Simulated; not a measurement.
# Sc4Pt5Si4, PBE: a self-consistent calculation at fixed positions

Program: an electronic-structure code (development build), plane waves with its own PAW datasets. The cell is a crystal's, with a point defect. It was generated, and needn't be a real material.

## Input

Lengths are in Å, energies in eV and positions fractional. Keys for the starting density, mixing and convergence are left out.

```yaml
crystal:
  lattice:
    - [6.253972, 0.005054, 0.013698]
    - [0.00691, 8.541769, -0.000815]
    - [0.0087, -0.000378, 3.973516]
  atoms:
    - { symbol: Sc, position: [0.387724, 0.165604, 0.99532] }
    - { symbol: Sc, position: [0.607209, 0.832963, 0.039942] }
    - { symbol: Sc, position: [0.893384, 0.32321, 0.996649] }
    - { symbol: Sc, position: [0.08766, 0.679789, 0.005302] }
    - { symbol: Pt, position: [0.185588, 0.399409, 0.516237] }
    - { symbol: Pt, position: [0.684722, 0.083877, 0.492462] }
    - { symbol: Pt, position: [0.303075, 0.914611, 0.479742] }
    - { symbol: Pt, position: [0.005692, 0.996058, 0.0177] }
    - { symbol: Pt, position: [0.512966, 0.49489, 0.993597] }
    - { symbol: Si, position: [0.080209, 0.154675, 0.507472] }
    - { symbol: Si, position: [0.922004, 0.849273, 0.506924] }
    - { symbol: Si, position: [0.591889, 0.34716, 0.491455] }
    - { symbol: Si, position: [0.428613, 0.650681, 0.501589] }
kpoints:
  mp_grid: { grid: [3, 2, 5], shift: [0.0, 0.5, 0.5] }
magnetization:
  spin_polarized: false
scf:
  occupations: { method: fermi_dirac }
  lower_state_search: "off"
hamiltonian:
  pseudopotentials: { kind: paw }
  xc: pbe
basis:
  ecutwfc: 420
```

## Result

- Free energy: -73713.6566 eV per cell, -5670.2813 eV per atom (its zero depends on the PAW datasets)
- Energy extrapolated to zero smearing: -73713.5857 eV per cell
- Valence electrons: 150
- k-points at the start of the run: 15
- Spin: not polarised

Electrons near each atom are the smooth valence density's integral over a sphere (radii in Å: Sc 1.40, Pt 1.40, Si 1.40). The spheres may overlap, only waves up to 11 Å⁻¹ are summed, and the values aren't ionic charges.

| Atom | Electrons |
|---|---|
| Sc 1 | 9.74 |
| Sc 2 | 9.74 |
| Sc 3 | 9.75 |
| Sc 4 | 9.58 |
| Pt 5 | 17.25 |
| Pt 6 | 17.30 |
| Pt 7 | 17.33 |
| Pt 8 | 17.47 |
| Pt 9 | 17.31 |
| Si 10 | 4.33 |
| Si 11 | 4.00 |
| Si 12 | 3.97 |
| Si 13 | 3.79 |

Long-wave Fourier components of the smooth valence density, as its integral over the cell times exp(-iG·r), in electrons:

| h k l | d, Å | Re | Im |
|---|---|---|---|
| 0 1 0 | 8.542 | 16.7 | -9.88 |
| 1 0 0 | 6.254 | -4.32 | -13.3 |
| 1 1 0 | 5.050 | 13.2 | 6.35 |
| 1 -1 0 | 5.042 | 2.35 | 10.1 |
| 0 2 0 | 4.271 | 24.4 | 15.1 |
| 0 0 1 | 3.974 | 9.60 | -3.64 |
| 0 1 -1 | 3.603 | -13.9 | 12.6 |
| 0 1 1 | 3.603 | -7.16 | 1.60 |
| 1 2 0 | 3.530 | 8.95 | 2.01 |
| 1 -2 0 | 3.524 | -18.5 | -8.22 |
| 1 0 1 | 3.361 | 5.75 | 12.6 |
| 1 0 -1 | 3.347 | 3.39 | 11.1 |
| 1 1 1 | 3.128 | 14.6 | -7.40 |
| 2 0 0 | 3.127 | 7.53 | -11.7 |

This state isn't known to be the ground state.
